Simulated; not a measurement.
# Se8Rh3, r2SCAN: a self-consistent calculation at fixed positions

Program: an electronic-structure code (development build), plane waves with its own PAW datasets. The cell matches entry 8104251 of the Crystallography Open Database, at 1.008 times its volume per atom.

## Input

Lengths are in Å, energies in eV and positions fractional. Keys for the starting density, mixing and convergence are left out.

```yaml
crystal:
  lattice:
    - [4.28326599, 2.47294896, 3.40783428]
    - [-4.28326599, 2.47294896, 3.40783428]
    - [0.0, -4.9458879, 3.40783428]
  atoms:
    - { symbol: Se, position: [0.8877, 0.1167, 0.6204] }
    - { symbol: Se, position: [0.6204, 0.8877, 0.1167] }
    - { symbol: Se, position: [0.1167, 0.6204, 0.8877] }
    - { symbol: Se, position: [0.1123, 0.8833, 0.3796] }
    - { symbol: Se, position: [0.3796, 0.1123, 0.8833] }
    - { symbol: Se, position: [0.8833, 0.3796, 0.1123] }
    - { symbol: Rh, position: [0.5, 0.5, 0.0] }
    - { symbol: Rh, position: [0.0, 0.5, 0.5] }
    - { symbol: Rh, position: [0.5, 0.0, 0.5] }
    - { symbol: Se, position: [0.3816, 0.3816, 0.3816] }
    - { symbol: Se, position: [0.6184, 0.6184, 0.6184] }
kpoints:
  mp_grid: { grid: [3, 3, 3], shift: [0.5, 0.5, 0.5] }
magnetization:
  spin_polarized: true
scf:
  occupations: { method: fermi_dirac }
hamiltonian:
  pseudopotentials: { kind: paw }
  xc: r2scan
basis:
  ecutwfc: 500
```

## Result

- Free energy: -63075.8413 eV per cell, -5734.1674 eV per atom (its zero depends on the PAW datasets)
- Energy extrapolated to zero smearing: -63075.7794 eV per cell
- Valence electrons: 179
- k-points at the start of the run: 6
- Spin: collinear, with every site's spin moment under 0.01 μB

Electrons near each atom are the smooth valence density's integral over a sphere (radii in Å: Se 1.40, Rh 1.40). The spheres may overlap, only waves up to 11 Å⁻¹ are summed, and the values aren't ionic charges.

| Atom | Electrons |
|---|---|
| Se 1 | 15.05 |
| Se 2 | 15.05 |
| Se 3 | 15.05 |
| Se 4 | 15.05 |
| Se 5 | 15.05 |
| Se 6 | 15.05 |
| Rh 7 | 16.42 |
| Rh 8 | 16.42 |
| Rh 9 | 16.42 |
| Se 10 | 15.13 |
| Se 11 | 15.13 |

Long-wave Fourier components of the smooth valence density, as its integral over the cell times exp(-iG·r), in electrons:

| h k l | d, Å | Re | Im |
|---|---|---|---|
| 0 0 1 | 6.005 | -13.7 | 0.00 |
| 0 1 0 | 6.005 | -13.7 | 0.00 |
| 1 0 0 | 6.005 | -13.7 | 0.00 |
| 0 1 -1 | 4.283 | -12.8 | 0.00 |
| 1 0 -1 | 4.283 | -12.8 | 0.00 |
| 1 -1 0 | 4.283 | -12.8 | 0.00 |
| 0 1 1 | 4.209 | -13.1 | 0.00 |
| 1 0 1 | 4.209 | -13.1 | 0.00 |
| 1 1 0 | 4.209 | -13.1 | 0.00 |
| 1 1 -1 | 3.487 | -3.46 | 0.00 |
| 1 -1 1 | 3.487 | -3.46 | 0.00 |
| 1 -1 -1 | 3.487 | -3.46 | 0.00 |
| 1 1 1 | 3.408 | 0.15 | 0.00 |
| 0 0 2 | 3.002 | 40.9 | 0.00 |

This state isn't known to be the ground state.
